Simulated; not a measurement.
# Si, revPBE0: a self-consistent calculation at fixed positions

Program: an electronic-structure code (development build), plane waves with its own PAW datasets. The system is an isolated atom, molecule or cluster in a periodic box.

## Input

Lengths are in Å, energies in eV and positions fractional. Keys for the starting density, mixing and convergence are left out.

```yaml
crystal:
  lattice:
    - [10.58269, 0.0, 0.0]
    - [0.0, 10.393739, 0.0]
    - [0.0, 0.0, 10.6855]
  atoms:
    - { symbol: Si, position: [0.5, 0.5, 0.5], spin: 2.0 }
kpoints:
  mp_grid: { grid: [1, 1, 1], shift: [0, 0, 0] }
magnetization:
  spin_polarized: true
scf:
  occupations: { method: fermi_dirac }
hamiltonian:
  pseudopotentials: { kind: paw }
  xc: revpbe0
basis:
  ecutwfc: 420
```

## Result

- Free energy: -633.7807 eV per cell, -633.7807 eV per atom (its zero depends on the PAW datasets)
- Energy extrapolated to zero smearing: -633.7806 eV per cell
- Valence electrons: 4
- k-points at the start of the run: 1
- Spin: collinear
- Total spin moment of the cell: about 2.0 μB

Electrons near each atom are the smooth valence density's integral over a sphere (radii in Å: Si 1.40). The spheres may overlap, only waves up to 11 Å⁻¹ are summed, and the values aren't ionic charges. The spin moments are the program's own, from other spheres that don't overlap.

| Atom | Electrons | Spin moment, μB |
|---|---|---|
| Si 1 | 2.56 | 2.00 |

Long-wave Fourier components of the smooth valence density, as its integral over the cell times exp(-iG·r), in electrons:

| h k l | d, Å | Re | Im |
|---|---|---|---|
| 0 0 1 | 10.685 | -3.56 | 0.00 |
| 1 0 0 | 10.583 | -3.55 | 0.00 |
| 0 1 0 | 10.394 | -3.55 | 0.00 |
| 1 0 1 | 7.519 | 3.09 | 0.00 |
| 1 0 -1 | 7.519 | 3.25 | 0.00 |
| 0 1 1 | 7.450 | 3.07 | 0.00 |
| 0 1 -1 | 7.450 | 3.26 | 0.00 |
| 1 1 0 | 7.415 | 3.25 | 0.00 |
| 1 -1 0 | 7.415 | 3.06 | 0.00 |
| 1 1 1 | 6.092 | -2.75 | 0.00 |
| 1 1 -1 | 6.092 | -3.07 | 0.00 |
| 1 -1 1 | 6.092 | -2.74 | 0.00 |
| 1 -1 -1 | 6.092 | -2.73 | 0.00 |
| 0 0 2 | 5.343 | 2.53 | 0.00 |

This state isn't known to be the ground state.
